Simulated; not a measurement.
# HgMo4, HSE06: a self-consistent calculation at fixed positions

Program: an electronic-structure code (development build), plane waves with its own PAW datasets. The cell is a crystal's, with a point defect. It was generated, and needn't be a real material.

## Input

Lengths are in Å, energies in eV and positions fractional. Keys for the starting density, mixing and convergence are left out.

```yaml
crystal:
  lattice:
    - [-2.968255, 0.008095, 3.008565]
    - [2.922334, -0.012631, 2.962644]
    - [-0.020727, 5.998504, -0.004536]
  atoms:
    - { symbol: Hg, position: [0.013254, 0.992464, 0.016573] }
    - { symbol: Mo, position: [0.964344, 0.524214, 0.232341] }
    - { symbol: Mo, position: [0.510346, 0.008934, 0.7481] }
    - { symbol: Mo, position: [0.053627, 0.494876, 0.758941] }
    - { symbol: Mo, position: [0.479674, 0.011705, 0.263475] }
kpoints:
  mp_grid: { grid: [3, 3, 2], shift: [0, 0, 0] }
magnetization:
  spin_polarized: false
scf:
  occupations: { method: gaussian, width: 0.0573 }
hamiltonian:
  pseudopotentials: { kind: paw }
  xc: hse06
basis:
  ecutwfc: 420
```

## Result

The hybrid ran on the mesh above. Its free energy and density were then corrected to a 4×4×3 mesh, by adding the change that a PBE run showed between the two meshes.

- Free energy: -33636.5867 eV per cell, -6727.3173 eV per atom (its zero depends on the PAW datasets)
- Valence electrons: 76
- k-points at the start of the run: 10
- Spin: not polarised

Electrons near each atom are the smooth valence density's integral over a sphere (radii in Å: Hg 1.40, Mo 1.40). The spheres may overlap, only waves up to 11 Å⁻¹ are summed, and the values aren't ionic charges.

| Atom | Electrons |
|---|---|
| Hg 1 | 19.56 |
| Mo 2 | 12.62 |
| Mo 3 | 12.41 |
| Mo 4 | 12.46 |
| Mo 5 | 12.46 |

Long-wave Fourier components of the smooth valence density, as its integral over the cell times exp(-iG·r), in electrons:

| h k l | d, Å | Re | Im |
|---|---|---|---|
| 0 0 1 | 5.998 | 18.2 | -1.73 |
| 1 0 0 | 4.226 | 14.7 | -3.06 |
| 0 1 0 | 4.161 | 15.4 | 0.63 |
| 1 0 1 | 3.461 | 19.1 | -2.78 |
| 1 0 -1 | 3.448 | 12.9 | 0.76 |
| 0 1 -1 | 3.429 | 9.77 | 2.37 |
| 0 1 1 | 3.409 | 12.8 | -0.67 |
| 0 0 2 | 2.999 | -17.9 | -2.30 |
| 1 1 0 | 2.985 | -17.4 | 1.78 |
| 1 -1 0 | 2.945 | -16.5 | -3.10 |
| 1 1 -1 | 2.674 | 14.2 | 0.58 |
| 1 1 1 | 2.671 | 6.83 | -1.17 |
| 1 -1 1 | 2.651 | 4.10 | -2.81 |
| 1 -1 -1 | 2.636 | 16.6 | -0.15 |

This state isn't known to be the ground state.
